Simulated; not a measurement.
# O3PbFe, revPBE0: a self-consistent calculation at fixed positions

Program: an electronic-structure code (development build), plane waves with its own PAW datasets. The cell is a known structure type with other elements put in, at an estimated volume. It was generated, and needn't be a real material.

## Input

Lengths are in Å, energies in eV and positions fractional. Keys for the starting density, mixing and convergence are left out.

```yaml
crystal:
  lattice:
    - [3.85045041, 0.0, 0.0]
    - [0.0, 3.85045041, 0.0]
    - [0.0, 0.0, 4.07818866]
  atoms:
    - { symbol: O, position: [0.5, 0.0, 0.613] }
    - { symbol: O, position: [0.0, 0.5, 0.613] }
    - { symbol: O, position: [0.5, 0.5, 0.1339] }
    - { symbol: Pb, position: [0.0, 0.0, 0.0] }
    - { symbol: Fe, position: [0.5, 0.5, 0.5281], spin: 4.0 }
kpoints:
  mp_grid: { grid: [5, 5, 5], shift: [0, 0, 0] }
magnetization:
  spin_polarized: true
scf:
  occupations: { method: fermi_dirac, width: 0.02 }
hamiltonian:
  pseudopotentials: { kind: paw }
  xc: revpbe0
basis:
  ecutwfc: 420
```

## Result

- Free energy: -18099.1304 eV per cell, -3619.8261 eV per atom (its zero depends on the PAW datasets)
- Energy extrapolated to zero smearing: -18099.1304 eV per cell
- Valence electrons: 48
- k-points at the start of the run: 18
- Spin: collinear
- Total spin moment of the cell: about 4.0 μB

Electrons near each atom are the smooth valence density's integral over a sphere (radii in Å: O 0.95, Pb 1.40, Fe 1.40). The spheres may overlap, only waves up to 11 Å⁻¹ are summed, and the values aren't ionic charges. The spin moments are the program's own, from other spheres that don't overlap.

| Atom | Electrons | Spin moment, μB |
|---|---|---|
| O 1 | 5.71 | 0.06 |
| O 2 | 5.71 | 0.06 |
| O 3 | 5.78 | 0.14 |
| Pb 4 | 11.81 | 0.01 |
| Fe 5 | 16.92 | 3.05 |

Long-wave Fourier components of the smooth valence density, as the integral over the cell of the density times exp(-iG·r), in electrons:

| h k l | d, Å | Re | Im |
|---|---|---|---|
| 0 0 1 | 4.078 | -7.52 | 5.08 |
| 0 1 0 | 3.850 | -8.32 | 0.00 |
| 1 0 0 | 3.850 | -8.32 | 0.00 |
| 0 1 1 | 2.800 | 14.6 | 1.32 |
| 0 1 -1 | 2.800 | 14.6 | -1.32 |
| 1 0 1 | 2.800 | 14.6 | 1.32 |
| 1 0 -1 | 2.800 | 14.6 | -1.32 |
| 1 1 0 | 2.723 | 13.0 | 0.00 |
| 1 -1 0 | 2.723 | 13.0 | 0.00 |
| 1 1 1 | 2.264 | 3.90 | -5.73 |
| 1 1 -1 | 2.264 | 3.90 | 5.73 |
| 1 -1 1 | 2.264 | 3.90 | -5.73 |
| 1 -1 -1 | 2.264 | 3.90 | 5.73 |
| 0 0 2 | 2.039 | 13.0 | -12.2 |

This state isn't known to be the ground state. A hybrid can settle in a wrong state on a partly filled d or f shell, so these values are doubtful.
